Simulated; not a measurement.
# FeI2, r2SCAN: a self-consistent calculation at fixed positions

Program: an electronic-structure code (development build), plane waves with its own PAW datasets. The cell matches entry 9009103 of the Crystallography Open Database, at 0.963 times its volume per atom.

## Input

Lengths are in Å, energies in eV and positions fractional. Keys for the starting density, mixing and convergence are left out.

```yaml
crystal:
  lattice:
    - [3.98962481, 0.0, 0.0]
    - [-1.9948124, 3.45511384, 0.0]
    - [0.0, 0.0, 6.66583353]
  atoms:
    - { symbol: Fe, position: [0.0, 0.0, 0.0] }
    - { symbol: I, position: [0.33333, 0.66667, 0.25] }
    - { symbol: I, position: [0.66667, 0.33333, 0.75] }
kpoints:
  mp_grid: { grid: [5, 5, 3], shift: [0.0, 0.0, 0.5] }
magnetization:
  spin_polarized: false
scf:
  occupations: { method: fermi_dirac, width: 0.0132 }
  lower_state_search: "off"
hamiltonian:
  pseudopotentials: { kind: paw }
  xc: r2scan
basis:
  ecutwfc: 500
```

## Result

- Free energy: -19541.2522 eV per cell, -6513.7507 eV per atom (its zero depends on the PAW datasets)
- Energy extrapolated to zero smearing: -19541.2522 eV per cell
- Valence electrons: 50
- k-points at the start of the run: 12
- Spin: not polarised

Electrons near each atom are the smooth valence density's integral over a sphere (radii in Å: Fe 1.40, I 1.40). The spheres may overlap, only waves up to 11 Å⁻¹ are summed, and the values aren't ionic charges.

| Atom | Electrons |
|---|---|
| Fe 1 | 15.13 |
| I 2 | 15.09 |
| I 3 | 15.09 |

Long-wave Fourier components of the smooth valence density, as its integral over the cell times exp(-iG·r), in electrons:

| h k l | d, Å | Re | Im |
|---|---|---|---|
| 0 0 1 | 6.666 | 14.8 | 0.00 |
| 1 0 0 | 3.455 | 0.97 | 0.00 |
| 1 -1 0 | 3.455 | 0.97 | 0.00 |
| 0 1 0 | 3.455 | 0.97 | 0.00 |
| 0 0 2 | 3.333 | -9.92 | 0.00 |
| 1 0 1 | 3.067 | -6.31 | 0.00 |
| 1 0 -1 | 3.067 | 29.3 | 0.00 |
| 1 -1 1 | 3.067 | 29.3 | 0.00 |
| 1 -1 -1 | 3.067 | -6.31 | 0.00 |
| 0 1 1 | 3.067 | 29.3 | 0.00 |
| 0 1 -1 | 3.067 | -6.31 | 0.00 |
| 0 1 2 | 2.399 | 17.9 | 0.00 |
| 0 1 -2 | 2.399 | 17.9 | 0.00 |
| 1 0 2 | 2.399 | 17.9 | 0.00 |

This state isn't known to be the ground state.
